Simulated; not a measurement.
# Zr2Ti2As2, PBE: a self-consistent calculation at fixed positions

Program: an electronic-structure code (development build), plane waves with its own PAW datasets. The cell is disordered. It was generated, and needn't be a real material.

## Input

Lengths are in Å, energies in eV and positions fractional. Keys for the starting density, mixing and convergence are left out.

```yaml
crystal:
  lattice:
    - [4.735619, 1.301988, -0.372381]
    - [-1.028871, 3.809065, -0.31297]
    - [-0.369479, -0.711019, 5.980368]
  atoms:
    - { symbol: Zr, position: [0.857578, 0.561904, 0.538715] }
    - { symbol: Zr, position: [0.218604, 0.946629, 0.922472] }
    - { symbol: Ti, position: [0.31923, 0.541332, 0.273491] }
    - { symbol: Ti, position: [0.749764, 0.998412, 0.185578] }
    - { symbol: As, position: [0.884789, 0.452529, 0.964619] }
    - { symbol: As, position: [0.588889, 0.102761, 0.690018] }
kpoints:
  mp_grid: { grid: [4, 5, 3], shift: [0.5, 0.0, 0.0] }
magnetization:
  spin_polarized: false
scf:
  occupations: { method: fermi_dirac }
  lower_state_search: "off"
hamiltonian:
  pseudopotentials: { kind: paw }
  xc: pbe
basis:
  ecutwfc: 420
```

## Result

- Free energy: -23078.4079 eV per cell, -3846.4013 eV per atom (its zero depends on the PAW datasets)
- Energy extrapolated to zero smearing: -23078.2976 eV per cell
- Valence electrons: 78
- k-points at the start of the run: 30
- Spin: not polarised

Electrons near each atom are the smooth valence density's integral over a sphere (radii in Å: Zr 1.40, Ti 1.40, As 1.40). The spheres may overlap, only waves up to 11 Å⁻¹ are summed, and the values aren't ionic charges.

| Atom | Electrons |
|---|---|
| Zr 1 | 10.37 |
| Zr 2 | 10.37 |
| Ti 3 | 10.88 |
| Ti 4 | 11.07 |
| As 5 | 14.73 |
| As 6 | 14.41 |

Long-wave Fourier components of the smooth valence density, as its integral over the cell times exp(-iG·r), in electrons:

| h k l | d, Å | Re | Im |
|---|---|---|---|
| 0 0 1 | 5.858 | 9.80 | 2.44 |
| 1 0 0 | 4.857 | 1.96 | 14.2 |
| 1 0 -1 | 4.086 | 14.7 | -1.26 |
| 0 1 0 | 3.896 | -1.33 | -2.62 |
| 0 1 -1 | 3.545 | -4.28 | -9.22 |
| 1 0 1 | 3.467 | 4.00 | -3.84 |
| 1 -1 0 | 3.068 | -20.6 | -2.42 |
| 1 1 0 | 3.011 | -6.52 | 5.62 |
| 0 1 1 | 3.008 | 8.60 | 5.55 |
| 1 1 -1 | 2.984 | -5.25 | -2.52 |
| 0 0 2 | 2.929 | -1.75 | -3.75 |
| 1 -1 1 | 2.757 | 13.9 | -14.1 |
| 1 0 -2 | 2.715 | 4.86 | -3.14 |
| 1 -1 -1 | 2.680 | -22.0 | 10.9 |

This state isn't known to be the ground state.
